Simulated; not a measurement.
# PbNiF6, a composed functional: a self-consistent calculation at fixed positions

Program: an electronic-structure code (development build), plane waves with its own PAW datasets. The cell matches entry 1527520 of the Crystallography Open Database, at 0.976 times its volume per atom.

## Input

Lengths are in Å, energies in eV and positions fractional. Keys for the starting density, mixing and convergence are left out.

```yaml
crystal:
  lattice:
    - [2.583571, 4.474875, 0.0]
    - [-2.583571, 4.474875, 0.0]
    - [0.0, -2.983246, 4.628282]
  atoms:
    - { symbol: Pb, position: [0.5, 0.5, 0.5] }
    - { symbol: Ni, position: [0.0, 0.0, 0.0] }
    - { symbol: F, position: [0.239, 0.619, 0.76] }
    - { symbol: F, position: [0.902, 0.239, 0.76] }
    - { symbol: F, position: [0.619, 0.902, 0.76] }
    - { symbol: F, position: [0.761, 0.381, 0.24] }
    - { symbol: F, position: [0.098, 0.761, 0.24] }
    - { symbol: F, position: [0.381, 0.098, 0.24] }
kpoints:
  mp_grid: { grid: [4, 4, 4], shift: [0.0, 0.0, 0.5] }
magnetization:
  spin_polarized: false
scf:
  occupations: { method: fermi_dirac }
  lower_state_search: "off"
hamiltonian:
  pseudopotentials: { kind: paw }
  xc: { exchange: r2scan, correlation: pbesol }
basis:
  ecutwfc: 500
```

## Result

- Free energy: -22651.6485 eV per cell, -2831.4561 eV per atom (its zero depends on the PAW datasets)
- Energy extrapolated to zero smearing: -22651.5696 eV per cell
- Valence electrons: 74
- k-points at the start of the run: 12
- Spin: not polarised

Electrons near each atom are the smooth valence density's integral over a sphere (radii in Å: Pb 1.40, Ni 1.38, F 0.96). The spheres may overlap, only waves up to 11 Å⁻¹ are summed, and the values aren't ionic charges.

| Atom | Electrons |
|---|---|
| Pb 1 | 12.09 |
| Ni 2 | 17.87 |
| F 3 | 6.74 |
| F 4 | 6.74 |
| F 5 | 6.74 |
| F 6 | 6.74 |
| F 7 | 6.74 |
| F 8 | 6.74 |

Long-wave Fourier components of the smooth valence density, as its integral over the cell times exp(-iG·r), in electrons:

| h k l | d, Å | Re | Im |
|---|---|---|---|
| 0 0 1 | 4.628 | 7.80 | 0.00 |
| 0 1 0 | 4.259 | 7.42 | 0.00 |
| 1 0 0 | 4.259 | 7.42 | 0.00 |
| 1 1 -1 | 4.259 | 7.42 | 0.00 |
| 0 1 -1 | 3.761 | 26.6 | 0.00 |
| 1 0 -1 | 3.761 | 26.6 | 0.00 |
| 1 1 0 | 3.761 | 26.6 | 0.00 |
| 0 1 1 | 2.743 | 16.9 | 0.00 |
| 1 0 1 | 2.743 | 16.9 | 0.00 |
| 1 1 -2 | 2.743 | 16.9 | 0.00 |
| 1 -1 0 | 2.584 | 4.24 | 0.00 |
| 1 2 -1 | 2.584 | 4.24 | 0.00 |
| 2 1 -1 | 2.584 | 4.24 | 0.00 |
| 0 1 -2 | 2.360 | 4.99 | 0.00 |

This state isn't known to be the ground state.
